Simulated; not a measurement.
# F3Se2O8H, r2SCAN: a self-consistent calculation at fixed positions

Program: an electronic-structure code (development build), plane waves with its own PAW datasets. The cell is a known structure type with other elements put in, then strained and with its atoms displaced. It was generated, and needn't be a real material.

## Input

Lengths are in Å, energies in eV and positions fractional. Keys for the starting density, mixing and convergence are left out.

```yaml
crystal:
  lattice:
    - [4.551576, 2.6746, -0.01622]
    - [4.56321, -2.694443, 0.012984]
    - [2.697558, 0.029827, -6.483665]
  atoms:
    - { symbol: F, position: [0.998128, 0.994232, 0.007219] }
    - { symbol: F, position: [0.20638, 0.202032, 0.386595] }
    - { symbol: F, position: [0.815115, 0.800901, 0.603437] }
    - { symbol: Se, position: [0.421214, 0.437836, 0.766035] }
    - { symbol: Se, position: [0.575754, 0.585191, 0.230351] }
    - { symbol: O, position: [0.702765, 0.273659, 0.306053] }
    - { symbol: O, position: [0.716967, 0.299944, 0.696791] }
    - { symbol: O, position: [0.297976, 0.729143, 0.700543] }
    - { symbol: O, position: [0.283477, 0.701615, 0.302731] }
    - { symbol: O, position: [0.40953, 0.398354, 0.962637] }
    - { symbol: O, position: [0.614311, 0.602361, 0.020391] }
    - { symbol: O, position: [0.289586, 0.276912, 0.739732] }
    - { symbol: O, position: [0.714171, 0.714031, 0.256309] }
    - { symbol: H, position: [0.490411, 0.497395, 0.017652] }
kpoints:
  mp_grid: { grid: [4, 4, 3], shift: [0.5, 0.0, 0.5] }
magnetization:
  spin_polarized: false
scf:
  occupations: { method: cold, width: 0.1763 }
  lower_state_search: "off"
hamiltonian:
  pseudopotentials: { kind: paw }
  xc: r2scan
basis:
  ecutwfc: 500
```

## Result

- Free energy: -17886.1397 eV per cell, -1277.5814 eV per atom (its zero depends on the PAW datasets)
- Energy extrapolated to zero smearing: -17886.1393 eV per cell
- Valence electrons: 102
- k-points at the start of the run: 24
- Spin: not polarised

Electrons near each atom are the smooth valence density's integral over a sphere (radii in Å: F 0.96, Se 1.40, O 0.95, H 0.66). The spheres may overlap, only waves up to 11 Å⁻¹ are summed, and the values aren't ionic charges.

| Atom | Electrons |
|---|---|
| F 1 | 6.37 |
| F 2 | 6.35 |
| F 3 | 6.35 |
| Se 4 | 24.67 |
| Se 5 | 24.41 |
| O 6 | 6.03 |
| O 7 | 6.35 |
| O 8 | 6.46 |
| O 9 | 6.46 |
| O 10 | 6.86 |
| O 11 | 6.49 |
| O 12 | 6.10 |
| O 13 | 6.66 |
| H 14 | 1.31 |

Long-wave Fourier components of the smooth valence density, as its integral over the cell times exp(-iG·r), in electrons:

| h k l | d, Å | Re | Im |
|---|---|---|---|
| 0 0 1 | 6.482 | 3.34 | -0.03 |
| 0 1 0 | 4.543 | -28.5 | 1.95 |
| 1 0 0 | 4.509 | -28.9 | 0.19 |
| 1 1 1 | 4.381 | -15.7 | 0.85 |
| 1 1 0 | 4.207 | 25.5 | -0.41 |
| 1 0 1 | 4.143 | 8.55 | 0.34 |
| 0 1 1 | 4.125 | 7.98 | -0.45 |
| 0 1 -1 | 3.416 | -19.3 | 1.66 |
| 1 0 -1 | 3.377 | -19.7 | 1.07 |
| 0 0 2 | 3.241 | -28.3 | 0.01 |
| 1 1 2 | 3.239 | -13.5 | 1.07 |
| 1 1 -1 | 3.036 | 35.4 | -2.55 |
| 1 0 2 | 2.950 | 35.5 | 0.25 |
| 0 1 2 | 2.927 | 34.7 | -1.55 |

This state isn't known to be the ground state.
